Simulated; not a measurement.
# W2Se4, r2SCAN0: a self-consistent calculation at fixed positions

Program: an electronic-structure code (development build), plane waves with its own PAW datasets. The cell is strained, with displaced atoms. It was generated, and needn't be a real material.

## Input

Lengths are in Å, energies in eV and positions fractional. Keys for the starting density, mixing and convergence are left out.

```yaml
crystal:
  lattice:
    - [1.545318, 2.810592, 0.005809]
    - [-1.640866, 2.865756, -0.017799]
    - [0.093071, -0.027289, 12.456396]
  atoms:
    - { symbol: W, position: [0.355194, 0.337622, 0.249553], spin: 1.0 }
    - { symbol: W, position: [0.678548, 0.651236, 0.749504], spin: 1.0 }
    - { symbol: Se, position: [0.336913, 0.342791, 0.619933], spin: 0.0 }
    - { symbol: Se, position: [0.684321, 0.665499, 0.120516], spin: 0.0 }
    - { symbol: Se, position: [0.326664, 0.337171, 0.878889], spin: 0.0 }
    - { symbol: Se, position: [0.679959, 0.67096, 0.377616], spin: 0.0 }
kpoints:
  mp_grid: { grid: [4, 4, 1], shift: [0, 0, 0] }
magnetization:
  spin_polarized: true
scf:
  occupations: { method: fermi_dirac }
hamiltonian:
  pseudopotentials: { kind: paw }
  xc: r2scan0
basis:
  ecutwfc: 500
```

## Result

The hybrid ran on the mesh above. Its free energy and density were then corrected to a 7×6×2 mesh, by adding the change that an r2SCAN run showed between the two meshes.

- Free energy: -42699.2148 eV per cell, -7116.5358 eV per atom (its zero depends on the PAW datasets)
- Valence electrons: 92
- k-points at the start of the run: 10
- Spin: collinear, with every site's spin moment under 0.01 μB

Electrons near each atom are the smooth valence density's integral over a sphere (radii in Å: W 1.40, Se 1.40). The spheres may overlap, only waves up to 11 Å⁻¹ are summed, and the values aren't ionic charges.

| Atom | Electrons |
|---|---|
| W 1 | 12.77 |
| W 2 | 12.76 |
| Se 3 | 15.40 |
| Se 4 | 15.41 |
| Se 5 | 15.41 |
| Se 6 | 15.43 |

Long-wave Fourier components of the smooth valence density, as its integral over the cell times exp(-iG·r), in electrons:

| h k l | d, Å | Re | Im |
|---|---|---|---|
| 0 0 1 | 12.455 | 0.04 | -0.13 |
| 0 0 2 | 6.228 | -20.7 | -0.11 |
| 0 0 3 | 4.152 | 0.13 | 0.30 |
| 0 0 4 | 3.114 | -29.0 | -0.67 |
| 1 1 0 | 2.837 | -28.1 | 1.94 |
| 0 1 0 | 2.818 | -29.0 | 0.29 |
| 1 1 -1 | 2.768 | 11.3 | -1.34 |
| 1 1 1 | 2.764 | -12.6 | 0.41 |
| 0 1 -1 | 2.758 | -13.3 | 0.78 |
| 0 1 1 | 2.740 | 13.3 | -1.14 |
| 1 0 0 | 2.737 | -25.4 | 1.55 |
| 1 0 1 | 2.680 | 14.6 | 0.05 |
| 1 0 -1 | 2.668 | -13.4 | -0.17 |
| 1 1 -2 | 2.586 | 3.51 | 0.81 |

This state isn't known to be the ground state.
